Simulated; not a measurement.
# Ga4Cl2, r2SCAN: a self-consistent calculation at fixed positions

Program: an electronic-structure code (development build), plane waves with its own PAW datasets. The cell is a known structure type with other elements put in, at an estimated volume. It was generated, and needn't be a real material.

## Input

Lengths are in Å, energies in eV and positions fractional. Keys for the starting density, mixing and convergence are left out.

```yaml
crystal:
  lattice:
    - [0.0, 4.065836, 4.065836]
    - [4.065836, 0.0, 4.065836]
    - [4.065836, 4.065836, 0.0]
  atoms:
    - { symbol: Ga, position: [0.625, 0.625, 0.625] }
    - { symbol: Ga, position: [0.125, 0.625, 0.625] }
    - { symbol: Ga, position: [0.625, 0.625, 0.125] }
    - { symbol: Ga, position: [0.625, 0.125, 0.625] }
    - { symbol: Cl, position: [0.0, 0.0, 0.0] }
    - { symbol: Cl, position: [0.25, 0.25, 0.25] }
kpoints:
  mp_grid: { grid: [4, 4, 4], shift: [0.0, 0.0, 0.0] }
magnetization:
  spin_polarized: false
scf:
  occupations: { method: fermi_dirac }
  lower_state_search: "off"
hamiltonian:
  pseudopotentials: { kind: paw }
  xc: r2scan
basis:
  ecutwfc: 500
```

## Result

- Free energy: -17329.1539 eV per cell, -2888.1923 eV per atom (its zero depends on the PAW datasets)
- Energy extrapolated to zero smearing: -17329.1364 eV per cell
- Valence electrons: 66
- k-points at the start of the run: 8
- Spin: not polarised

Electrons near each atom are the smooth valence density's integral over a sphere (radii in Å: Ga 1.40, Cl 1.28). The spheres may overlap, only waves up to 11 Å⁻¹ are summed, and the values aren't ionic charges.

| Atom | Electrons |
|---|---|
| Ga 1 | 11.58 |
| Ga 2 | 11.58 |
| Ga 3 | 11.58 |
| Ga 4 | 11.58 |
| Cl 5 | 6.13 |
| Cl 6 | 6.13 |

Long-wave Fourier components of the smooth valence density, as its integral over the cell times exp(-iG·r), in electrons:

| h k l | d, Å | Re | Im |
|---|---|---|---|
| 0 0 1 | 4.695 | -10.0 | 10.0 |
| 0 1 0 | 4.695 | -10.0 | 10.0 |
| 1 0 0 | 4.695 | -10.0 | 10.0 |
| 1 1 1 | 4.695 | -10.0 | -10.0 |
| 1 2 1 | 2.875 | 6.85 | 0.00 |
| 2 1 1 | 2.875 | 6.85 | 0.00 |
| 0 1 -1 | 2.875 | 6.85 | 0.00 |
| 1 0 -1 | 2.875 | 6.85 | 0.00 |
| 1 1 2 | 2.875 | 6.85 | 0.00 |
| 1 -1 0 | 2.875 | 6.85 | 0.00 |
| 0 1 2 | 2.452 | 13.7 | 13.7 |
| 0 2 1 | 2.452 | 13.7 | 13.7 |
| 1 0 2 | 2.452 | 13.7 | 13.7 |
| 1 2 2 | 2.452 | 13.7 | -13.7 |

This state isn't known to be the ground state.
